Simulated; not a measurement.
# Ge4Mg8, r2SCAN: a self-consistent calculation at fixed positions

Program: an electronic-structure code (development build), plane waves with its own PAW datasets. The cell is strained, with displaced atoms. It was generated, and needn't be a real material.

## Input

Lengths are in Å, energies in eV and positions fractional. Keys for the starting density, mixing and convergence are left out.

```yaml
crystal:
  lattice:
    - [-3.248346, 6.52482, 3.22715]
    - [3.279499, -3.271274, 6.50318]
    - [3.244241, 3.255489, 0.009737]
  atoms:
    - { symbol: Ge, position: [0.981286, 0.982883, 0.013953] }
    - { symbol: Ge, position: [0.002173, 0.535614, 0.491277] }
    - { symbol: Ge, position: [0.539834, 0.766864, 0.7493] }
    - { symbol: Ge, position: [0.480294, 0.260279, 0.313624] }
    - { symbol: Mg, position: [0.143701, 0.194515, 0.447968] }
    - { symbol: Mg, position: [0.133122, 0.710773, 0.92104] }
    - { symbol: Mg, position: [0.620385, 0.948507, 0.110446] }
    - { symbol: Mg, position: [0.613307, 0.459005, 0.743534] }
    - { symbol: Mg, position: [0.359226, 0.614621, 0.303011] }
    - { symbol: Mg, position: [0.361661, 0.074407, 0.792884] }
    - { symbol: Mg, position: [0.863704, 0.308212, 0.042348] }
    - { symbol: Mg, position: [0.84377, 0.820801, 0.60117] }
kpoints:
  mp_grid: { grid: [3, 3, 4], shift: [0.0, 0.0, 0.5] }
magnetization:
  spin_polarized: false
scf:
  occupations: { method: cold, width: 0.0229 }
  lower_state_search: "off"
hamiltonian:
  pseudopotentials: { kind: paw }
  xc: r2scan
basis:
  ecutwfc: 500
```

## Result

- Free energy: -32624.7523 eV per cell, -2718.7294 eV per atom (its zero depends on the PAW datasets)
- Energy extrapolated to zero smearing: -32624.7523 eV per cell
- Valence electrons: 136
- k-points at the start of the run: 18
- Spin: not polarised

Electrons near each atom are the smooth valence density's integral over a sphere (radii in Å: Ge 1.40, Mg 1.40). The spheres may overlap, only waves up to 11 Å⁻¹ are summed, and the values aren't ionic charges.

| Atom | Electrons |
|---|---|
| Ge 1 | 13.06 |
| Ge 2 | 12.99 |
| Ge 3 | 13.25 |
| Ge 4 | 13.05 |
| Mg 5 | 8.84 |
| Mg 6 | 8.88 |
| Mg 7 | 9.01 |
| Mg 8 | 8.83 |
| Mg 9 | 8.88 |
| Mg 10 | 8.90 |
| Mg 11 | 8.73 |
| Mg 12 | 9.11 |

Long-wave Fourier components of the smooth valence density, as the integral over the cell of the density times exp(-iG·r), in electrons:

| h k l | d, Å | Re | Im |
|---|---|---|---|
| 0 1 0 | 7.852 | 3.52 | 6.84 |
| 1 0 0 | 7.495 | -1.94 | 1.73 |
| 1 -1 0 | 5.991 | 4.03 | -1.30 |
| 1 1 0 | 4.988 | -4.61 | 3.93 |
| 1 0 1 | 4.401 | -5.48 | 5.21 |
| 0 0 1 | 4.388 | 1.58 | 6.37 |
| 0 2 0 | 3.926 | -6.00 | -1.61 |
| 1 -1 1 | 3.925 | -0.47 | 11.1 |
| 0 1 1 | 3.924 | 0.96 | 5.80 |
| 1 -2 0 | 3.770 | 46.7 | 7.73 |
| 1 1 1 | 3.758 | 45.3 | -9.24 |
| 2 0 0 | 3.747 | 34.1 | -0.95 |
| 0 1 -1 | 3.743 | 43.0 | 0.88 |
| 2 -1 0 | 3.649 | -9.39 | 1.67 |

This state isn't known to be the ground state.
